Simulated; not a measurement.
# Tl2Ni2O6, a composed functional: a self-consistent calculation at fixed positions

Program: an electronic-structure code (development build), plane waves with its own PAW datasets. The cell is a known structure type with other elements put in, at an estimated volume. It was generated, and needn't be a real material.

## Input

Lengths are in Å, energies in eV and positions fractional. Keys for the starting density, mixing and convergence are left out.

```yaml
crystal:
  lattice:
    - [2.73912868, 4.74430302, 0.0]
    - [-2.73912868, 4.74430302, 0.0]
    - [0.0, -3.16286835, 4.54599749]
  atoms:
    - { symbol: Tl, position: [0.0, 0.0, 0.0] }
    - { symbol: Tl, position: [0.5, 0.5, 0.5] }
    - { symbol: Ni, position: [0.22125, 0.22125, 0.66375] }
    - { symbol: Ni, position: [0.72125, 0.72125, 0.16375] }
    - { symbol: O, position: [0.40118, 0.52208, 0.85924] }
    - { symbol: O, position: [0.93598, 0.40118, 0.85924] }
    - { symbol: O, position: [0.52208, 0.93598, 0.85924] }
    - { symbol: O, position: [0.43598, 0.02208, 0.35924] }
    - { symbol: O, position: [0.02208, 0.90118, 0.35924] }
    - { symbol: O, position: [0.90118, 0.43598, 0.35924] }
kpoints:
  mp_grid: { grid: [4, 4, 4], shift: [0.0, 0.0, 0.0] }
magnetization:
  spin_polarized: false
scf:
  occupations: { method: cold, width: 0.1381 }
  lower_state_search: "off"
hamiltonian:
  pseudopotentials: { kind: paw }
  xc: { exchange: rpw86, correlation: lda }
total_charge: -2
basis:
  ecutwfc: 420
```

## Result

- Free energy: -38495.3936 eV per cell, -3849.5394 eV per atom (its zero depends on the PAW datasets)
- Energy extrapolated to zero smearing: -38495.3925 eV per cell
- Valence electrons: 100
- k-points at the start of the run: 13
- Spin: not polarised

Electrons near each atom are the smooth valence density's integral over a sphere (radii in Å: Tl 1.40, Ni 1.38, O 0.95). The spheres may overlap, only waves up to 11 Å⁻¹ are summed, and the values aren't ionic charges.

| Atom | Electrons |
|---|---|
| Tl 1 | 11.42 |
| Tl 2 | 11.42 |
| Ni 3 | 18.38 |
| Ni 4 | 18.38 |
| O 5 | 5.73 |
| O 6 | 5.73 |
| O 7 | 5.73 |
| O 8 | 5.73 |
| O 9 | 5.73 |
| O 10 | 5.73 |

Long-wave Fourier components of the smooth valence density, as its integral over the cell times exp(-iG·r), in electrons:

| h k l | d, Å | Re | Im |
|---|---|---|---|
| 1 1 0 | 3.894 | -16.8 | -17.1 |
| 0 1 -1 | 3.894 | -16.8 | 17.1 |
| 1 0 -1 | 3.894 | -16.8 | 17.1 |
| 0 1 1 | 2.769 | 27.7 | 11.1 |
| 1 0 1 | 2.769 | 27.7 | 11.1 |
| 1 1 -2 | 2.769 | 27.7 | -11.1 |
| 1 2 -1 | 2.739 | 28.9 | 0.00 |
| 2 1 -1 | 2.739 | 28.9 | 0.00 |
| 1 -1 0 | 2.739 | 28.9 | 0.00 |
| 1 2 0 | 2.346 | -8.21 | 6.68 |
| 1 2 -2 | 2.346 | 8.21 | 6.68 |
| 1 -1 1 | 2.346 | -8.21 | 6.68 |
| 1 -1 -1 | 2.346 | 8.21 | 6.68 |
| 2 1 0 | 2.346 | 8.21 | -6.68 |

This state isn't known to be the ground state.
